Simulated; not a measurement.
# Cr4Sb2, r2SCAN: a self-consistent calculation at fixed positions

Program: an electronic-structure code (development build), plane waves with its own PAW datasets. The cell is disordered. It was generated, and needn't be a real material.

## Input

Lengths are in Å, energies in eV and positions fractional. Keys for the starting density, mixing and convergence are left out.

```yaml
crystal:
  lattice:
    - [4.853637, -0.074271, 0.502374]
    - [-0.017921, 5.46171, -0.003589]
    - [1.277643, 0.29712, 3.957497]
  atoms:
    - { symbol: Cr, position: [0.365743, 0.690608, 0.007257] }
    - { symbol: Cr, position: [0.851326, 0.775127, 0.464504] }
    - { symbol: Cr, position: [0.853149, 0.491875, 0.985179] }
    - { symbol: Cr, position: [0.713867, 0.227196, 0.568815] }
    - { symbol: Sb, position: [0.370584, 0.165658, 0.228862] }
    - { symbol: Sb, position: [0.039545, 0.047369, 0.882578] }
kpoints:
  mp_grid: { grid: [4, 4, 5], shift: [0.5, 0.0, 0.5] }
magnetization:
  spin_polarized: false
scf:
  occupations: { method: fermi_dirac }
  lower_state_search: "off"
hamiltonian:
  pseudopotentials: { kind: paw }
  xc: r2scan
basis:
  ecutwfc: 500
```

## Result

- Free energy: -26520.5063 eV per cell, -4420.0844 eV per atom (its zero depends on the PAW datasets)
- Energy extrapolated to zero smearing: -26520.3819 eV per cell
- Valence electrons: 86
- k-points at the start of the run: 40
- Spin: not polarised

Electrons near each atom are the smooth valence density's integral over a sphere (radii in Å: Cr 1.40, Sb 1.40). The spheres may overlap, only waves up to 11 Å⁻¹ are summed, and the values aren't ionic charges.

| Atom | Electrons |
|---|---|
| Cr 1 | 13.26 |
| Cr 2 | 13.51 |
| Cr 3 | 13.49 |
| Cr 4 | 13.60 |
| Sb 5 | 13.48 |
| Sb 6 | 13.57 |

Long-wave Fourier components of the smooth valence density, as its integral over the cell times exp(-iG·r), in electrons:

| h k l | d, Å | Re | Im |
|---|---|---|---|
| 0 1 0 | 5.441 | 5.11 | -3.60 |
| 1 0 0 | 4.464 | 6.77 | 10.0 |
| 0 0 1 | 3.805 | 10.3 | -0.72 |
| 1 0 1 | 3.734 | -7.54 | -7.83 |
| 1 -1 0 | 3.541 | 0.27 | -13.5 |
| 1 1 0 | 3.368 | 4.99 | -3.84 |
| 0 1 1 | 3.249 | -8.36 | 5.79 |
| 1 1 1 | 3.138 | 12.6 | -5.97 |
| 1 -1 1 | 3.023 | -11.4 | 2.66 |
| 0 1 -1 | 3.002 | -9.09 | 3.92 |
| 0 2 0 | 2.721 | -11.6 | -16.5 |
| 1 0 -1 | 2.449 | 7.96 | -23.6 |
| 2 0 1 | 2.392 | 22.4 | 11.3 |
| 1 -2 0 | 2.378 | 23.7 | -8.02 |

This state isn't known to be the ground state.
